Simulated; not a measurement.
# Zr2TeGe2, r2SCAN: a self-consistent calculation at fixed positions

Program: an electronic-structure code (development build), plane waves with its own PAW datasets. The cell is a crystal's, with a point defect. It was generated, and needn't be a real material.

## Input

Lengths are in Å, energies in eV and positions fractional. Keys for the starting density, mixing and convergence are left out.

```yaml
crystal:
  lattice:
    - [3.832299, 0.088979, -0.036183]
    - [0.088979, 3.912668, -0.061398]
    - [-0.081246, -0.137866, 8.655302]
  atoms:
    - { symbol: Zr, position: [0.964781, 0.550766, 0.261234] }
    - { symbol: Zr, position: [0.449252, 0.02304, 0.80106] }
    - { symbol: Te, position: [0.93539, 0.519537, 0.630966] }
    - { symbol: Ge, position: [0.94824, 0.05761, 0.991085] }
    - { symbol: Ge, position: [0.535732, 0.478052, 0.988759] }
kpoints:
  mp_grid: { grid: [5, 5, 2], shift: [0.5, 0.5, 0.0] }
magnetization:
  spin_polarized: false
scf:
  occupations: { method: gaussian, width: 0.0357 }
  lower_state_search: "off"
hamiltonian:
  pseudopotentials: { kind: paw }
  xc: r2scan
basis:
  ecutwfc: 500
```

## Result

- Free energy: -23990.4632 eV per cell, -4798.0926 eV per atom (its zero depends on the PAW datasets)
- Energy extrapolated to zero smearing: -23990.4630 eV per cell
- Valence electrons: 68
- k-points at the start of the run: 26
- Spin: not polarised

Electrons near each atom are the smooth valence density's integral over a sphere (radii in Å: Zr 1.40, Te 1.40, Ge 1.40). The spheres may overlap, only waves up to 11 Å⁻¹ are summed, and the values aren't ionic charges.

| Atom | Electrons |
|---|---|
| Zr 1 | 9.69 |
| Zr 2 | 10.28 |
| Te 3 | 14.19 |
| Ge 4 | 13.40 |
| Ge 5 | 13.40 |

Long-wave Fourier components of the smooth valence density, as its integral over the cell times exp(-iG·r), in electrons:

| h k l | d, Å | Re | Im |
|---|---|---|---|
| 0 0 1 | 8.651 | 19.1 | 12.1 |
| 0 0 2 | 4.325 | 7.26 | -3.21 |
| 0 1 0 | 3.908 | -11.5 | -2.85 |
| 1 0 0 | 3.829 | 10.0 | 9.69 |
| 0 1 -1 | 3.604 | 6.99 | -11.8 |
| 1 0 -1 | 3.525 | -9.67 | 7.90 |
| 0 1 1 | 3.521 | 11.7 | -1.49 |
| 1 0 1 | 3.478 | -9.33 | -3.73 |
| 0 1 -2 | 2.946 | -1.04 | -17.5 |
| 1 0 -2 | 2.893 | -5.84 | 16.3 |
| 0 0 3 | 2.884 | 21.8 | 11.7 |
| 0 1 2 | 2.856 | 2.95 | 5.52 |
| 1 0 2 | 2.842 | 1.91 | -6.06 |
| 1 1 0 | 2.799 | -0.51 | -4.03 |

This state isn't known to be the ground state.
